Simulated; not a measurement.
# Pt2Sb2, ωPBEh: a self-consistent calculation at fixed positions

Program: an electronic-structure code (development build), plane waves with its own PAW datasets. The cell is strained, with displaced atoms. It was generated, and needn't be a real material.

## Input

Lengths are in Å, energies in eV and positions fractional. Keys for the starting density, mixing and convergence are left out.

```yaml
crystal:
  lattice:
    - [2.156673, 3.646812, -0.022051]
    - [-2.159481, 3.648433, -0.040867]
    - [0.024929, -0.048129, 5.39711]
  atoms:
    - { symbol: Pt, position: [0.034866, 0.003876, 0.951841] }
    - { symbol: Pt, position: [0.012408, 0.988458, 0.566265] }
    - { symbol: Sb, position: [0.315192, 0.34401, 0.225183] }
    - { symbol: Sb, position: [0.614906, 0.68011, 0.744615] }
kpoints:
  mp_grid: { grid: [3, 3, 2], shift: [0, 0, 0] }
magnetization:
  spin_polarized: false
scf:
  occupations: { method: methfessel_paxton, width: 0.1099 }
hamiltonian:
  pseudopotentials: { kind: paw }
  xc: wpbeh
basis:
  ecutwfc: 420
```

## Result

The hybrid ran on the mesh above. Its free energy and density were then corrected to a 5×5×4 mesh, by adding the change that a PBE run showed between the two meshes.

- Free energy: -37995.9109 eV per cell, -9498.9777 eV per atom (its zero depends on the PAW datasets)
- Valence electrons: 66
- k-points at the start of the run: 10
- Spin: not polarised

Electrons near each atom are the smooth valence density's integral over a sphere (radii in Å: Pt 1.40, Sb 1.40). The spheres may overlap, only waves up to 11 Å⁻¹ are summed, and the values aren't ionic charges.

| Atom | Electrons |
|---|---|
| Pt 1 | 17.81 |
| Pt 2 | 17.76 |
| Sb 3 | 12.96 |
| Sb 4 | 13.39 |

Long-wave Fourier components of the smooth valence density, as its integral over the cell times exp(-iG·r), in electrons:

| h k l | d, Å | Re | Im |
|---|---|---|---|
| 0 0 1 | 5.396 | 2.09 | 10.9 |
| 0 1 0 | 3.716 | 15.5 | 1.40 |
| 1 0 0 | 3.713 | 13.5 | -6.48 |
| 1 1 0 | 3.647 | 16.7 | -4.36 |
| 0 1 -1 | 3.084 | 15.7 | -11.4 |
| 1 0 -1 | 3.061 | 12.8 | -7.51 |
| 1 0 1 | 3.057 | -13.1 | 1.54 |
| 1 1 -1 | 3.047 | -17.4 | -11.0 |
| 0 1 1 | 3.037 | -15.8 | 6.43 |
| 1 1 1 | 2.998 | 16.1 | 8.75 |
| 0 0 2 | 2.698 | -1.04 | -4.72 |
| 0 1 -2 | 2.201 | 18.1 | -0.53 |
| 1 1 -2 | 2.188 | 13.7 | -0.29 |
| 1 0 -2 | 2.184 | 19.2 | -0.15 |

This state isn't known to be the ground state.
